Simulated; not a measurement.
# Ce12Ru4, r2SCAN: a self-consistent calculation at fixed positions

Program: an electronic-structure code (development build), plane waves with its own PAW datasets. The cell is strained, with displaced atoms. It was generated, and needn't be a real material.

## Input

Lengths are in Å, energies in eV and positions fractional. Keys for the starting density, mixing and convergence are left out.

```yaml
crystal:
  lattice:
    - [6.80406408, -0.05671384, -0.02628529]
    - [-0.07723952, 9.21638105, -0.02779985]
    - [-0.02329816, -0.01809259, 6.59892386]
  atoms:
    - { symbol: Ce, position: [0.16030876, 0.05134646, 0.67521909] }
    - { symbol: Ce, position: [0.32706575, 0.92436606, 0.16106196] }
    - { symbol: Ce, position: [0.69151398, 0.42961741, 0.84151718] }
    - { symbol: Ce, position: [0.82080924, 0.56067223, 0.31218996] }
    - { symbol: Ce, position: [0.82498875, 0.93507768, 0.33908579] }
    - { symbol: Ce, position: [0.67497463, 0.08316348, 0.81121241] }
    - { symbol: Ce, position: [0.33530464, 0.55780029, 0.16095846] }
    - { symbol: Ce, position: [0.16215935, 0.42303394, 0.67952532] }
    - { symbol: Ce, position: [0.04963274, 0.23659861, 0.13140666] }
    - { symbol: Ce, position: [0.46779608, 0.75849209, 0.64009239] }
    - { symbol: Ce, position: [0.55929355, 0.25214703, 0.35295997] }
    - { symbol: Ce, position: [0.95665244, 0.75703331, 0.8661034] }
    - { symbol: Ru, position: [0.36508602, 0.2475116, 0.96143623] }
    - { symbol: Ru, position: [0.11994291, 0.74747384, 0.48037465] }
    - { symbol: Ru, position: [0.86878694, 0.24791664, 0.55083108] }
    - { symbol: Ru, position: [0.63728605, 0.74617955, 0.02571696] }
kpoints:
  mp_grid: { grid: [3, 2, 3], shift: [0.0, 0.5, 0.0] }
magnetization:
  spin_polarized: false
scf:
  occupations: { method: gaussian, width: 0.0873 }
  lower_state_search: standard
hamiltonian:
  pseudopotentials: { kind: paw }
  xc: r2scan
basis:
  ecutwfc: 500
```

## Result

- Free energy: -102640.6810 eV per cell, -6415.0426 eV per atom (its zero depends on the PAW datasets)
- Energy extrapolated to zero smearing: -102640.5913 eV per cell
- Valence electrons: 208
- k-points at the start of the run: 9
- Spin: not polarised

Electrons near each atom are the smooth valence density's integral over a sphere (radii in Å: Ce 1.40, Ru 1.40). The spheres may overlap, only waves up to 11 Å⁻¹ are summed, and the values aren't ionic charges.

| Atom | Electrons |
|---|---|
| Ce 1 | 9.50 |
| Ce 2 | 9.44 |
| Ce 3 | 9.50 |
| Ce 4 | 9.47 |
| Ce 5 | 9.47 |
| Ce 6 | 9.56 |
| Ce 7 | 9.44 |
| Ce 8 | 9.48 |
| Ce 9 | 9.62 |
| Ce 10 | 9.53 |
| Ce 11 | 9.59 |
| Ce 12 | 9.66 |
| Ru 13 | 15.54 |
| Ru 14 | 15.39 |
| Ru 15 | 15.63 |
| Ru 16 | 15.56 |

Long-wave Fourier components of the smooth valence density, as its integral over the cell times exp(-iG·r), in electrons:

| h k l | d, Å | Re | Im |
|---|---|---|---|
| 0 1 0 | 9.215 | 1.33 | -1.36 |
| 1 0 0 | 6.803 | 2.94 | 3.84 |
| 0 0 1 | 6.599 | 3.08 | 4.65 |
| 1 -1 0 | 5.518 | 0.81 | -1.29 |
| 1 1 0 | 5.430 | 1.72 | -1.66 |
| 0 1 -1 | 5.380 | -12.8 | -2.98 |
| 0 1 1 | 5.350 | 7.21 | 1.47 |
| 1 0 -1 | 4.754 | -29.1 | -5.23 |
| 1 0 1 | 4.719 | -28.7 | 1.05 |
| 0 2 0 | 4.608 | -41.8 | 1.16 |
| 1 -1 -1 | 4.238 | 33.0 | 1.10 |
| 1 -1 1 | 4.228 | 29.9 | -4.35 |
| 1 1 -1 | 4.212 | -30.7 | -3.12 |
| 1 1 1 | 4.174 | -29.5 | -2.77 |

This state isn't known to be the ground state.
